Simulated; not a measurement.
# Sc10Sn6, RPBE: a self-consistent calculation at fixed positions

Program: an electronic-structure code (development build), plane waves with its own PAW datasets. The cell is a known structure type with other elements put in, at an estimated volume, with no exact symmetry. It was generated, and needn't be a real material.

## Input

Lengths are in Å, energies in eV and positions fractional. Keys for the starting density, mixing and convergence are left out.

```yaml
crystal:
  lattice:
    - [8.17794318, 0.10606022, 0.0215235]
    - [-3.99712072, 6.83368764, 0.04124169]
    - [0.01560854, 0.04354601, 5.93430124]
  atoms:
    - { symbol: Sc, position: [0.20277, 0.981009, 0.2593] }
    - { symbol: Sc, position: [0.212099, 0.239776, 0.768416] }
    - { symbol: Sc, position: [0.971034, 0.24031, 0.253549] }
    - { symbol: Sc, position: [0.815453, 0.039925, 0.787418] }
    - { symbol: Sc, position: [0.775771, 0.741624, 0.285462] }
    - { symbol: Sc, position: [0.044182, 0.797039, 0.766877] }
    - { symbol: Sc, position: [0.324485, 0.675692, 0.974118] }
    - { symbol: Sc, position: [0.636947, 0.348743, 0.522934] }
    - { symbol: Sc, position: [0.655096, 0.318546, 0.944128] }
    - { symbol: Sc, position: [0.305152, 0.661338, 0.521592] }
    - { symbol: Sn, position: [0.632532, 0.018689, 0.243298] }
    - { symbol: Sn, position: [0.554091, 0.567327, 0.699499] }
    - { symbol: Sn, position: [0.00709, 0.596756, 0.254361] }
    - { symbol: Sn, position: [0.444104, 0.040451, 0.723283] }
    - { symbol: Sn, position: [0.341025, 0.372082, 0.26834] }
    - { symbol: Sn, position: [0.015954, 0.399276, 0.658493] }
kpoints:
  mp_grid: { grid: [3, 3, 3], shift: [0.5, 0.5, 0.5] }
magnetization:
  spin_polarized: false
scf:
  occupations: { method: fermi_dirac, width: 0.0844 }
  lower_state_search: "off"
hamiltonian:
  pseudopotentials: { kind: paw }
  xc: rpbe
basis:
  ecutwfc: 420
```

## Result

- Free energy: -57597.3599 eV per cell, -3599.8350 eV per atom (its zero depends on the PAW datasets)
- Energy extrapolated to zero smearing: -57597.2343 eV per cell
- Valence electrons: 194
- k-points at the start of the run: 14
- Spin: not polarised

Electrons near each atom are the smooth valence density's integral over a sphere (radii in Å: Sc 1.40, Sn 1.40). The spheres may overlap, only waves up to 11 Å⁻¹ are summed, and the values aren't ionic charges.

| Atom | Electrons |
|---|---|
| Sc 1 | 9.59 |
| Sc 2 | 9.75 |
| Sc 3 | 9.92 |
| Sc 4 | 9.61 |
| Sc 5 | 9.54 |
| Sc 6 | 9.50 |
| Sc 7 | 9.66 |
| Sc 8 | 10.12 |
| Sc 9 | 9.85 |
| Sc 10 | 10.05 |
| Sn 11 | 12.55 |
| Sn 12 | 12.71 |
| Sn 13 | 12.72 |
| Sn 14 | 12.75 |
| Sn 15 | 12.55 |
| Sn 16 | 12.86 |

Long-wave Fourier components of the smooth valence density, as the integral over the cell of the density times exp(-iG·r), in electrons:

| h k l | d, Å | Re | Im |
|---|---|---|---|
| 1 0 0 | 7.112 | -3.73 | -6.83 |
| 1 -1 0 | 6.950 | -12.6 | 3.54 |
| 0 1 0 | 6.884 | -12.5 | -10.3 |
| 0 0 1 | 5.934 | -12.6 | 4.58 |
| 1 0 1 | 4.583 | 3.58 | -9.34 |
| 1 0 -1 | 4.530 | -2.67 | 12.0 |
| 0 1 1 | 4.528 | 17.3 | -0.67 |
| 1 -1 -1 | 4.520 | -2.69 | 0.98 |
| 1 -1 1 | 4.506 | 0.15 | -0.19 |
| 0 1 -1 | 4.462 | 6.05 | 2.29 |
| 2 -1 0 | 4.088 | -4.87 | 2.32 |
| 1 1 0 | 4.048 | 2.42 | 11.3 |
| 1 -2 0 | 3.958 | -13.8 | -0.08 |
| 2 0 0 | 3.556 | 3.30 | -7.92 |

This state isn't known to be the ground state.
